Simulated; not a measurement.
# Tl4Pb2Hf2S8, r2SCAN: a self-consistent calculation at fixed positions

Program: an electronic-structure code (development build), plane waves with its own PAW datasets. The cell is a slab in vacuum. It was generated, and needn't be a real material.

## Input

Lengths are in Å, energies in eV and positions fractional. Keys for the starting density, mixing and convergence are left out.

```yaml
crystal:
  lattice:
    - [8.943591, 0.0, 0.0]
    - [-4.145308, -7.492309, 0.0]
    - [0.0, 0.0, 22.12889088]
  atoms:
    - { symbol: Tl, position: [0.629464, 0.674131, 0.47231024] }
    - { symbol: Tl, position: [0.602421, 0.177671, 0.46739238] }
    - { symbol: Tl, position: [0.776274, 0.507052, 0.60457917] }
    - { symbol: Tl, position: [0.760853, 0.999799, 0.61285971] }
    - { symbol: Pb, position: [0.117203, 0.683656, 0.46782799] }
    - { symbol: Pb, position: [0.270846, 0.509315, 0.61524009] }
    - { symbol: Hf, position: [0.114827, 0.184946, 0.46111691] }
    - { symbol: Hf, position: [0.282185, 0.011064, 0.61588676] }
    - { symbol: S, position: [0.395158, 0.302737, 0.54023673] }
    - { symbol: S, position: [0.852333, 0.039504, 0.39469561] }
    - { symbol: S, position: [0.99916, 0.895993, 0.54251793] }
    - { symbol: S, position: [0.233038, 0.003259, 0.39681574] }
    - { symbol: S, position: [0.285323, 0.483898, 0.4075806] }
    - { symbol: S, position: [0.959213, 0.30488, 0.52900373] }
    - { symbol: S, position: [0.809432, 0.558334, 0.38411324] }
    - { symbol: S, position: [0.426049, 0.872031, 0.54805469] }
kpoints:
  mp_grid: { grid: [3, 3, 1], shift: [0.0, 0.5, 0.0] }
magnetization:
  spin_polarized: false
scf:
  occupations: { method: gaussian, width: 0.0926 }
  lower_state_search: "off"
hamiltonian:
  pseudopotentials: { kind: paw }
  xc: r2scan
efield:
  axis: 3
  dipole_correction: true
basis:
  ecutwfc: 500
```

## Result

- Free energy: -108391.0434 eV per cell, -6774.4402 eV per atom (its zero depends on the PAW datasets)
- Energy extrapolated to zero smearing: -108390.9978 eV per cell
- Valence electrons: 180
- k-points at the start of the run: 5
- Spin: not polarised

Electrons near each atom are the smooth valence density's integral over a sphere (radii in Å: Tl 1.40, Pb 1.40, Hf 1.40, S 1.32). The spheres may overlap, only waves up to 11 Å⁻¹ are summed, and the values aren't ionic charges.

| Atom | Electrons |
|---|---|
| Tl 1 | 11.13 |
| Tl 2 | 11.12 |
| Tl 3 | 11.11 |
| Tl 4 | 11.16 |
| Pb 5 | 11.81 |
| Pb 6 | 11.79 |
| Hf 7 | 23.74 |
| Hf 8 | 23.54 |
| S 9 | 5.22 |
| S 10 | 5.08 |
| S 11 | 5.23 |
| S 12 | 5.09 |
| S 13 | 5.16 |
| S 14 | 5.23 |
| S 15 | 4.93 |
| S 16 | 5.23 |

Long-wave Fourier components of the smooth valence density, as its integral over the cell times exp(-iG·r), in electrons:

| h k l | d, Å | Re | Im |
|---|---|---|---|
| 0 0 1 | 22.129 | -155 | 19.8 |
| 0 0 2 | 11.064 | 91.9 | -24.7 |
| 1 0 0 | 7.826 | 12.5 | -27.4 |
| 1 -1 0 | 7.532 | 13.4 | -8.75 |
| 0 1 0 | 7.492 | 20.5 | -14.2 |
| 1 0 1 | 7.378 | -4.16 | 14.3 |
| 1 0 -1 | 7.378 | -19.8 | 31.5 |
| 0 0 3 | 7.376 | -23.2 | 9.64 |
| 1 -1 1 | 7.130 | -5.44 | -1.32 |
| 1 -1 -1 | 7.130 | -20.1 | 12.7 |
| 0 1 1 | 7.097 | -19.3 | 21.7 |
| 0 1 -1 | 7.097 | -13.7 | 5.54 |
| 1 0 2 | 6.389 | 1.15 | 1.68 |
| 1 0 -2 | 6.389 | 20.0 | -25.7 |

This state isn't known to be the ground state.
